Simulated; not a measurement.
# Lu2Te6Fe2, r2SCAN: a self-consistent calculation at fixed positions

Program: an electronic-structure code (development build), plane waves with its own PAW datasets. The cell is a known structure type with other elements put in, at an estimated volume. It was generated, and needn't be a real material.

## Input

Lengths are in Å, energies in eV and positions fractional. Keys for the starting density, mixing and convergence are left out.

```yaml
crystal:
  lattice:
    - [7.549325, 0.0, 0.0]
    - [0.0, 3.694654, 0.0]
    - [-3.333761, 0.0, 9.594829]
  atoms:
    - { symbol: Lu, position: [0.3339, 0.3443, 0.30055] }
    - { symbol: Lu, position: [0.6661, 0.8443, 0.69945] }
    - { symbol: Te, position: [0.9392, 0.362, 0.1864] }
    - { symbol: Te, position: [0.0608, 0.862, 0.8136] }
    - { symbol: Te, position: [0.4835, 0.863, 0.1588] }
    - { symbol: Te, position: [0.5165, 0.363, 0.8412] }
    - { symbol: Te, position: [0.7177, 0.367, 0.497] }
    - { symbol: Te, position: [0.2823, 0.867, 0.503] }
    - { symbol: Fe, position: [0.1151, 0.863, 0.0891] }
    - { symbol: Fe, position: [0.8849, 0.363, 0.9109] }
kpoints:
  mp_grid: { grid: [3, 5, 2], shift: [0.5, 0.5, 0.0] }
magnetization:
  spin_polarized: false
scf:
  occupations: { method: fermi_dirac }
  lower_state_search: "off"
hamiltonian:
  pseudopotentials: { kind: paw }
  xc: r2scan
basis:
  ecutwfc: 500
```

## Result

- Free energy: -80430.3286 eV per cell, -8043.0329 eV per atom (its zero depends on the PAW datasets)
- Energy extrapolated to zero smearing: -80430.1607 eV per cell
- Valence electrons: 178
- k-points at the start of the run: 12
- Spin: not polarised

Electrons near each atom are the smooth valence density's integral over a sphere (radii in Å: Lu 1.40, Te 1.40, Fe 1.40). The spheres may overlap, only waves up to 11 Å⁻¹ are summed, and the values aren't ionic charges.

| Atom | Electrons |
|---|---|
| Lu 1 | 23.15 |
| Lu 2 | 23.15 |
| Te 3 | 14.14 |
| Te 4 | 14.14 |
| Te 5 | 14.19 |
| Te 6 | 14.19 |
| Te 7 | 14.20 |
| Te 8 | 14.20 |
| Fe 9 | 15.61 |
| Fe 10 | 15.61 |

Long-wave Fourier components of the smooth valence density, as its integral over the cell times exp(-iG·r), in electrons:

| h k l | d, Å | Re | Im |
|---|---|---|---|
| 0 0 1 | 9.595 | 9.05 | 0.00 |
| 1 0 0 | 7.131 | -8.54 | 0.00 |
| 1 0 -1 | 6.912 | 66.9 | 0.00 |
| 1 0 1 | 4.992 | -12.9 | 0.00 |
| 0 0 2 | 4.797 | -24.4 | 0.00 |
| 1 0 -2 | 4.771 | 6.63 | 0.00 |
| 2 0 -1 | 3.771 | 11.0 | 0.00 |
| 2 0 0 | 3.566 | 1.28 | 0.00 |
| 1 0 2 | 3.486 | 21.1 | 0.00 |
| 2 0 -2 | 3.456 | 4.20 | 0.00 |
| 0 1 1 | 3.448 | -20.9 | 12.4 |
| 0 1 -1 | 3.448 | 20.9 | -12.4 |
| 1 0 -3 | 3.359 | -10.9 | 0.00 |
| 1 1 0 | 3.280 | 8.24 | -12.5 |

This state isn't known to be the ground state.
